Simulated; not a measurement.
# In2Li2O4, a composed functional: a self-consistent calculation at fixed positions

Program: an electronic-structure code (development build), plane waves with its own PAW datasets. The cell is strained, with displaced atoms. It was generated, and needn't be a real material.

## Input

Lengths are in Å, energies in eV and positions fractional. Keys for the starting density, mixing and convergence are left out.

```yaml
crystal:
  lattice:
    - [0.00066, 4.364385, -0.038897]
    - [4.319412, 0.00066, 0.006898]
    - [2.152672, 2.224049, -4.722446]
  atoms:
    - { symbol: In, position: [0.993597, 0.998978, 0.003112] }
    - { symbol: In, position: [0.749156, 0.264177, 0.494927] }
    - { symbol: Li, position: [0.510002, 0.489775, 0.999743] }
    - { symbol: Li, position: [0.2549, 0.748851, 0.506971] }
    - { symbol: O, position: [0.255529, 0.256442, 0.497067] }
    - { symbol: O, position: [0.007342, 0.505371, 0.994588] }
    - { symbol: O, position: [0.501178, 0.993532, 0.00699] }
    - { symbol: O, position: [0.749463, 0.754663, 0.499764] }
kpoints:
  mp_grid: { grid: [5, 5, 4], shift: [0.0, 0.5, 0.5] }
magnetization:
  spin_polarized: false
scf:
  occupations: { method: methfessel_paxton, width: 0.0104 }
  lower_state_search: "off"
hamiltonian:
  pseudopotentials: { kind: paw }
  xc: { exchange: pbe, correlation: pbe }
basis:
  ecutwfc: 420
```

## Result

- Free energy: -13878.1276 eV per cell, -1734.7660 eV per atom (its zero depends on the PAW datasets)
- Energy extrapolated to zero smearing: -13878.1276 eV per cell
- Valence electrons: 56
- k-points at the start of the run: 50
- Spin: not polarised

Electrons near each atom are the smooth valence density's integral over a sphere (radii in Å: In 1.40, Li 1.40, O 0.95). The spheres may overlap, only waves up to 11 Å⁻¹ are summed, and the values aren't ionic charges.

| Atom | Electrons |
|---|---|
| In 1 | 11.57 |
| In 2 | 11.56 |
| Li 3 | 3.05 |
| Li 4 | 3.07 |
| O 5 | 5.65 |
| O 6 | 5.66 |
| O 7 | 5.65 |
| O 8 | 5.66 |

Long-wave Fourier components of the smooth valence density, as the integral over the cell of the density times exp(-iG·r), in electrons:

| h k l | d, Å | Re | Im |
|---|---|---|---|
| 0 0 1 | 4.706 | 0.00 | -0.57 |
| 1 0 1 | 3.986 | 7.58 | -6.43 |
| 1 0 0 | 3.933 | 6.57 | 7.19 |
| 0 1 0 | 3.930 | 6.03 | -6.56 |
| 0 1 1 | 3.921 | 7.31 | 6.60 |
| 1 1 1 | 3.070 | 0.01 | 0.63 |
| 1 -1 0 | 3.069 | 0.02 | -0.17 |
| 1 -1 1 | 2.588 | 0.35 | 0.61 |
| 1 1 2 | 2.584 | 0.41 | 0.25 |
| 1 0 2 | 2.569 | 4.11 | 5.34 |
| 1 1 0 | 2.559 | 0.42 | 0.31 |
| 1 -1 -1 | 2.554 | 0.40 | 0.67 |
| 0 1 -1 | 2.542 | 5.68 | 5.31 |
| 0 1 2 | 2.534 | 4.74 | -5.34 |

This state isn't known to be the ground state.
